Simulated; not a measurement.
# B4In2V, r2SCAN with spin-orbit coupling: a self-consistent calculation at fixed positions

Program: an electronic-structure code (development build), plane waves with its own PAW datasets. The cell is a known structure type with other elements put in, then strained and with its atoms displaced. It was generated, and needn't be a real material.

## Input

Lengths are in Å, energies in eV and positions fractional. Keys for the starting density, mixing and convergence are left out.

```yaml
crystal:
  lattice:
    - [0.04892, 0.054875, 3.387742]
    - [3.541327, -0.036173, 0.051281]
    - [1.67277, 7.435186, -1.551455]
  atoms:
    - { symbol: B, position: [0.968812, 0.547824, 0.907862] }
    - { symbol: B, position: [0.09201, 0.458942, 0.104554] }
    - { symbol: B, position: [0.380707, 0.595821, 0.765642] }
    - { symbol: B, position: [0.663821, 0.373937, 0.244086] }
    - { symbol: In, position: [0.194529, 0.833138, 0.375063] }
    - { symbol: In, position: [0.783461, 0.176299, 0.638105] }
    - { symbol: V, position: [0.506692, 0.005299, 0.991441] }
kpoints:
  mp_grid: { grid: [5, 5, 3], shift: [0.0, 0.0, 0.5] }
magnetization:
  noncollinear: true
  spin_orbit: true
scf:
  occupations: { method: fermi_dirac }
hamiltonian:
  pseudopotentials: { kind: paw_fr }
  xc: r2scan
basis:
  ecutwfc: 500
```

## Result

- Free energy: -14742.3778 eV per cell, -2106.0540 eV per atom (its zero depends on the PAW datasets)
- Energy extrapolated to zero smearing: -14742.3000 eV per cell
- Valence electrons: 51
- k-points at the start of the run: 38
- Spin: spinor wavefunctions, with every site's spin moment under 0.01 μB

Electrons near each atom are the smooth valence density's integral over a sphere (radii in Å: B 1.15, In 1.40, V 1.40). The spheres may overlap, only waves up to 11 Å⁻¹ are summed, and the values aren't ionic charges.

| Atom | Electrons |
|---|---|
| B 1 | 3.21 |
| B 2 | 3.18 |
| B 3 | 2.70 |
| B 4 | 2.63 |
| In 5 | 11.48 |
| In 6 | 11.50 |
| V 7 | 12.02 |

Long-wave Fourier components of the smooth valence density, as its integral over the cell times exp(-iG·r), in electrons:

| h k l | d, Å | Re | Im |
|---|---|---|---|
| 0 0 1 | 7.477 | 0.77 | 1.12 |
| 0 0 2 | 3.738 | 5.69 | 1.30 |
| 0 1 0 | 3.461 | 11.3 | -0.72 |
| 0 1 1 | 3.429 | 9.11 | -0.17 |
| 1 0 0 | 3.325 | -3.45 | 0.37 |
| 1 0 -1 | 3.279 | 0.11 | 1.59 |
| 0 1 -1 | 2.915 | -6.33 | -0.72 |
| 0 1 2 | 2.858 | -4.99 | 2.32 |
| 1 0 1 | 2.843 | -17.6 | -1.16 |
| 1 0 -2 | 2.760 | -18.3 | -1.20 |
| 0 0 3 | 2.492 | 16.0 | 0.01 |
| 1 1 0 | 2.483 | 5.06 | 1.37 |
| 1 -1 -1 | 2.411 | 4.94 | 2.01 |
| 1 1 1 | 2.363 | -18.1 | 0.54 |

A later search on this cell and these settings reached a state 54 meV per atom lower, so the state above isn't the ground state.
